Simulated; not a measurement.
# Si4Hf3, a composed functional: a self-consistent calculation at fixed positions

Program: an electronic-structure code (development build), plane waves with its own PAW datasets. The cell is a crystal's, with a point defect. It was generated, and needn't be a real material.

## Input

Lengths are in Å, energies in eV and positions fractional. Keys for the starting density, mixing and convergence are left out.

```yaml
crystal:
  lattice:
    - [6.948336, -0.01156, 0.013407]
    - [-0.006329, 3.797985, 0.001267]
    - [0.010165, 0.001754, 5.266835]
  atoms:
    - { symbol: Si, position: [0.032685, 0.246911, 0.644613] }
    - { symbol: Si, position: [0.456582, 0.753424, 0.117533] }
    - { symbol: Si, position: [0.539262, 0.240593, 0.87717] }
    - { symbol: Si, position: [0.95759, 0.753876, 0.37101] }
    - { symbol: Hf, position: [0.178259, 0.250606, 0.127904] }
    - { symbol: Hf, position: [0.329609, 0.745471, 0.617078] }
    - { symbol: Hf, position: [0.676053, 0.262594, 0.380158] }
kpoints:
  mp_grid: { grid: [3, 5, 4], shift: [0.5, 0.5, 0.0] }
magnetization:
  spin_polarized: false
scf:
  occupations: { method: methfessel_paxton, width: 0.0671 }
  lower_state_search: "off"
hamiltonian:
  pseudopotentials: { kind: paw }
  xc: { exchange: b88, correlation: lyp }
basis:
  ecutwfc: 420
```

## Result

- Free energy: -49794.5415 eV per cell, -7113.5059 eV per atom (its zero depends on the PAW datasets)
- Energy extrapolated to zero smearing: -49794.5418 eV per cell
- Valence electrons: 94
- k-points at the start of the run: 31
- Spin: not polarised

Electrons near each atom are the smooth valence density's integral over a sphere (radii in Å: Si 1.40, Hf 1.40). The spheres may overlap, only waves up to 11 Å⁻¹ are summed, and the values aren't ionic charges.

| Atom | Electrons |
|---|---|
| Si 1 | 3.53 |
| Si 2 | 3.81 |
| Si 3 | 3.66 |
| Si 4 | 3.62 |
| Hf 5 | 24.04 |
| Hf 6 | 24.04 |
| Hf 7 | 24.01 |

Long-wave Fourier components of the smooth valence density, as its integral over the cell times exp(-iG·r), in electrons:

| h k l | d, Å | Re | Im |
|---|---|---|---|
| 1 0 0 | 6.948 | -11.7 | -20.9 |
| 0 0 1 | 5.267 | -17.0 | -16.1 |
| 1 0 1 | 4.205 | 26.2 | -19.8 |
| 1 0 -1 | 4.189 | 3.39 | -6.45 |
| 0 1 0 | 3.798 | -1.98 | -19.7 |
| 2 0 0 | 3.474 | -27.9 | -13.8 |
| 1 -1 0 | 3.337 | -15.3 | 7.88 |
| 1 1 0 | 3.328 | 16.9 | -9.40 |
| 0 1 1 | 3.082 | -31.7 | -11.8 |
| 0 1 -1 | 3.080 | 34.5 | -13.2 |
| 2 0 1 | 2.905 | -20.1 | -1.42 |
| 2 0 -1 | 2.895 | 34.1 | -18.4 |
| 1 -1 1 | 2.821 | 24.3 | -5.53 |
| 1 -1 -1 | 2.817 | 37.1 | 15.8 |

This state isn't known to be the ground state.
